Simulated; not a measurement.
# Li8P8, r2SCAN: a self-consistent calculation at fixed positions

Program: an electronic-structure code (development build), plane waves with its own PAW datasets. The cell is a crystal's, with a point defect. It was generated, and needn't be a real material.

## Input

Lengths are in Å, energies in eV and positions fractional. Keys for the starting density, mixing and convergence are left out.

```yaml
crystal:
  lattice:
    - [5.653962, 0.004909, -0.005161]
    - [0.004344, 5.005343, 0.031003]
    - [0.74511, 0.057401, 9.149043]
  atoms:
    - { symbol: Li, position: [0.897904, 0.379799, 0.331678] }
    - { symbol: Li, position: [0.612655, 0.89394, 0.175043] }
    - { symbol: Li, position: [0.11151, 0.625522, 0.679532] }
    - { symbol: Li, position: [0.394057, 0.130573, 0.825243] }
    - { symbol: P, position: [0.207784, 0.665778, 0.036116] }
    - { symbol: Li, position: [0.310464, 0.164692, 0.464475] }
    - { symbol: Li, position: [0.798499, 0.339928, 0.969017] }
    - { symbol: Li, position: [0.686113, 0.844129, 0.530457] }
    - { symbol: Li, position: [0.024026, 0.881787, 0.292158] }
    - { symbol: P, position: [0.464887, 0.406269, 0.213168] }
    - { symbol: P, position: [0.989499, 0.081098, 0.709784] }
    - { symbol: P, position: [0.529543, 0.594658, 0.788091] }
    - { symbol: P, position: [0.196629, 0.160727, 0.117565] }
    - { symbol: P, position: [0.297847, 0.668697, 0.387313] }
    - { symbol: P, position: [0.809954, 0.8457, 0.883574] }
    - { symbol: P, position: [0.693967, 0.347726, 0.608079] }
kpoints:
  mp_grid: { grid: [3, 4, 2], shift: [0.5, 0.0, 0.0] }
magnetization:
  spin_polarized: false
scf:
  occupations: { method: gaussian, width: 0.1852 }
  lower_state_search: "off"
hamiltonian:
  pseudopotentials: { kind: paw }
  xc: r2scan
basis:
  ecutwfc: 500
```

## Result

- Free energy: -7719.4189 eV per cell, -482.4637 eV per atom (its zero depends on the PAW datasets)
- Energy extrapolated to zero smearing: -7719.4050 eV per cell
- Valence electrons: 64
- k-points at the start of the run: 14
- Spin: not polarised

Electrons near each atom are the smooth valence density's integral over a sphere (radii in Å: Li 1.40, P 1.39). The spheres may overlap, only waves up to 11 Å⁻¹ are summed, and the values aren't ionic charges.

| Atom | Electrons |
|---|---|
| Li 1 | 2.62 |
| Li 2 | 2.62 |
| Li 3 | 2.74 |
| Li 4 | 2.72 |
| P 5 | 4.19 |
| Li 6 | 2.67 |
| Li 7 | 2.65 |
| Li 8 | 2.68 |
| Li 9 | 3.26 |
| P 10 | 4.73 |
| P 11 | 4.69 |
| P 12 | 4.70 |
| P 13 | 4.60 |
| P 14 | 4.62 |
| P 15 | 4.71 |
| P 16 | 4.61 |

Long-wave Fourier components of the smooth valence density, as its integral over the cell times exp(-iG·r), in electrons:

| h k l | d, Å | Re | Im |
|---|---|---|---|
| 0 0 1 | 9.149 | 1.60 | 1.10 |
| 1 0 0 | 5.636 | -1.10 | -1.86 |
| 0 1 0 | 5.005 | -1.39 | 0.81 |
| 1 0 1 | 4.980 | -6.93 | -0.10 |
| 1 0 -1 | 4.635 | 7.33 | -1.64 |
| 0 0 2 | 4.575 | -4.85 | -0.57 |
| 0 1 1 | 4.414 | 0.40 | 1.45 |
| 0 1 -1 | 4.368 | 1.16 | -0.33 |
| 1 1 0 | 3.744 | 4.30 | 0.78 |
| 1 -1 0 | 3.741 | 3.09 | -0.26 |
| 1 0 2 | 3.700 | -0.33 | 0.22 |
| 1 1 1 | 3.543 | -0.62 | 1.10 |
| 1 -1 1 | 3.517 | 1.80 | 1.59 |
| 1 0 -2 | 3.420 | -0.10 | 0.58 |

This state isn't known to be the ground state.
